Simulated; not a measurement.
# Cd6Tb2, revPBE: a self-consistent calculation at fixed positions

Program: an electronic-structure code (development build), plane waves with its own PAW datasets. The cell matches entry 1524114 of the Crystallography Open Database, at 1.049 times its volume per atom.

## Input

Lengths are in Å, energies in eV and positions fractional. Keys for the starting density, mixing and convergence are left out.

```yaml
crystal:
  lattice:
    - [3.53779053, 5.57368406, 0.0]
    - [3.53779053, -5.57368406, 0.0]
    - [0.0, 0.0, -4.92943325]
  atoms:
    - { symbol: Cd, position: [0.3079, 0.1179, 0.75] }
    - { symbol: Cd, position: [0.6921, 0.8821, 0.25] }
    - { symbol: Cd, position: [0.1179, 0.3079, 0.25] }
    - { symbol: Cd, position: [0.8821, 0.6921, 0.75] }
    - { symbol: Cd, position: [0.8249, 0.1751, 0.75] }
    - { symbol: Cd, position: [0.1751, 0.8249, 0.25] }
    - { symbol: Tb, position: [0.3679, 0.6321, 0.75] }
    - { symbol: Tb, position: [0.6321, 0.3679, 0.25] }
kpoints:
  mp_grid: { grid: [3, 3, 4], shift: [0.0, 0.0, 0.0] }
magnetization:
  spin_polarized: false
scf:
  occupations: { method: fermi_dirac }
  lower_state_search: "off"
hamiltonian:
  pseudopotentials: { kind: paw }
  xc: revpbe
basis:
  ecutwfc: 420
```

## Result

- Free energy: -69457.3128 eV per cell, -8682.1641 eV per atom (its zero depends on the PAW datasets)
- Energy extrapolated to zero smearing: -69456.4215 eV per cell
- Valence electrons: 158
- k-points at the start of the run: 12
- Spin: not polarised

Electrons near each atom are the smooth valence density's integral over a sphere (radii in Å: Cd 1.40, Tb 1.40). The spheres may overlap, only waves up to 11 Å⁻¹ are summed, and the values aren't ionic charges.

| Atom | Electrons |
|---|---|
| Cd 1 | 18.77 |
| Cd 2 | 18.77 |
| Cd 3 | 18.77 |
| Cd 4 | 18.77 |
| Cd 5 | 18.74 |
| Cd 6 | 18.74 |
| Tb 7 | 16.83 |
| Tb 8 | 16.83 |

Long-wave Fourier components of the smooth valence density, as its integral over the cell times exp(-iG·r), in electrons:

| h k l | d, Å | Re | Im |
|---|---|---|---|
| 0 1 0 | 5.974 | 7.75 | 0.00 |
| 1 0 0 | 5.974 | 7.75 | 0.00 |
| 1 -1 0 | 5.574 | 2.34 | 0.00 |
| 0 1 1 | 3.802 | -0.55 | 0.00 |
| 0 1 -1 | 3.802 | 0.55 | 0.00 |
| 1 0 1 | 3.802 | 0.55 | 0.00 |
| 1 0 -1 | 3.802 | -0.55 | 0.00 |
| 1 -1 1 | 3.692 | 5.42 | 0.00 |
| 1 -1 -1 | 3.692 | -5.42 | 0.00 |
| 1 1 0 | 3.538 | 2.61 | 0.00 |
| 1 -2 0 | 3.290 | -11.4 | 0.00 |
| 2 -1 0 | 3.290 | -11.4 | 0.00 |
| 0 2 0 | 2.987 | -35.5 | 0.00 |
| 2 0 0 | 2.987 | -35.5 | 0.00 |

This state isn't known to be the ground state.
